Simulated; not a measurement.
# Tl9Lu3, PBE: a self-consistent calculation at fixed positions

Program: an electronic-structure code (development build), plane waves with its own PAW datasets. The cell is a slab in vacuum. It was generated, and needn't be a real material.

## Input

Lengths are in Å, energies in eV and positions fractional. Keys for the starting density, mixing and convergence are left out.

```yaml
crystal:
  lattice:
    - [4.786959, 0.0, 0.0]
    - [0.04053, 4.665346, 0.0]
    - [0.0, 0.0, 26.111494]
  atoms:
    - { symbol: Tl, position: [0.934167, 0.510735, 0.14319] }
    - { symbol: Tl, position: [0.8096, 0.602123, 0.320213] }
    - { symbol: Tl, position: [0.907165, 0.699834, 0.518176] }
    - { symbol: Tl, position: [0.509627, 0.071709, 0.146695] }
    - { symbol: Tl, position: [0.46414, 0.233961, 0.32599] }
    - { symbol: Tl, position: [0.354143, 0.2498, 0.517445] }
    - { symbol: Tl, position: [0.524385, 0.470663, 0.037267] }
    - { symbol: Tl, position: [0.447237, 0.567628, 0.237394] }
    - { symbol: Tl, position: [0.345518, 0.724458, 0.420479] }
    - { symbol: Lu, position: [0.97194, 0.02982, 0.040369] }
    - { symbol: Lu, position: [0.033881, 0.092802, 0.233061] }
    - { symbol: Lu, position: [0.817215, 0.241599, 0.439184] }
kpoints:
  mp_grid: { grid: [4, 4, 1], shift: [0.5, 0.5, 0.0] }
magnetization:
  spin_polarized: false
scf:
  occupations: { method: fermi_dirac }
  lower_state_search: "off"
hamiltonian:
  pseudopotentials: { kind: paw }
  xc: pbe
basis:
  ecutwfc: 420
```

## Result

- Free energy: -147190.7050 eV per cell, -12265.8921 eV per atom (its zero depends on the PAW datasets)
- Energy extrapolated to zero smearing: -147190.5602 eV per cell
- Valence electrons: 192
- k-points at the start of the run: 8
- Spin: not polarised

Electrons near each atom are the smooth valence density's integral over a sphere (radii in Å: Tl 1.40, Lu 1.40). The spheres may overlap, only waves up to 11 Å⁻¹ are summed, and the values aren't ionic charges.

| Atom | Electrons |
|---|---|
| Tl 1 | 11.32 |
| Tl 2 | 11.52 |
| Tl 3 | 11.30 |
| Tl 4 | 11.32 |
| Tl 5 | 11.53 |
| Tl 6 | 11.30 |
| Tl 7 | 11.30 |
| Tl 8 | 11.46 |
| Tl 9 | 11.30 |
| Lu 10 | 22.64 |
| Lu 11 | 22.79 |
| Lu 12 | 22.77 |

Long-wave Fourier components of the smooth valence density, as its integral over the cell times exp(-iG·r), in electrons:

| h k l | d, Å | Re | Im |
|---|---|---|---|
| 0 0 1 | 26.111 | -15.3 | -103 |
| 0 0 2 | 13.056 | 23.6 | -7.16 |
| 0 0 3 | 8.704 | -15.6 | -20.5 |
| 0 0 4 | 6.528 | 40.7 | -3.10 |
| 0 0 5 | 5.222 | 4.57 | -39.7 |
| 1 0 0 | 4.787 | 20.2 | 17.6 |
| 1 0 1 | 4.708 | 15.9 | -12.2 |
| 1 0 -1 | 4.708 | 2.04 | 4.17 |
| 0 1 0 | 4.665 | 7.86 | -32.1 |
| 0 1 1 | 4.593 | -1.20 | 0.20 |
| 0 1 -1 | 4.593 | 34.7 | 9.26 |
| 1 0 2 | 4.494 | 0.76 | 1.50 |
| 1 0 -2 | 4.494 | 13.9 | 25.3 |
| 0 1 2 | 4.393 | 3.84 | -16.8 |

This state isn't known to be the ground state.
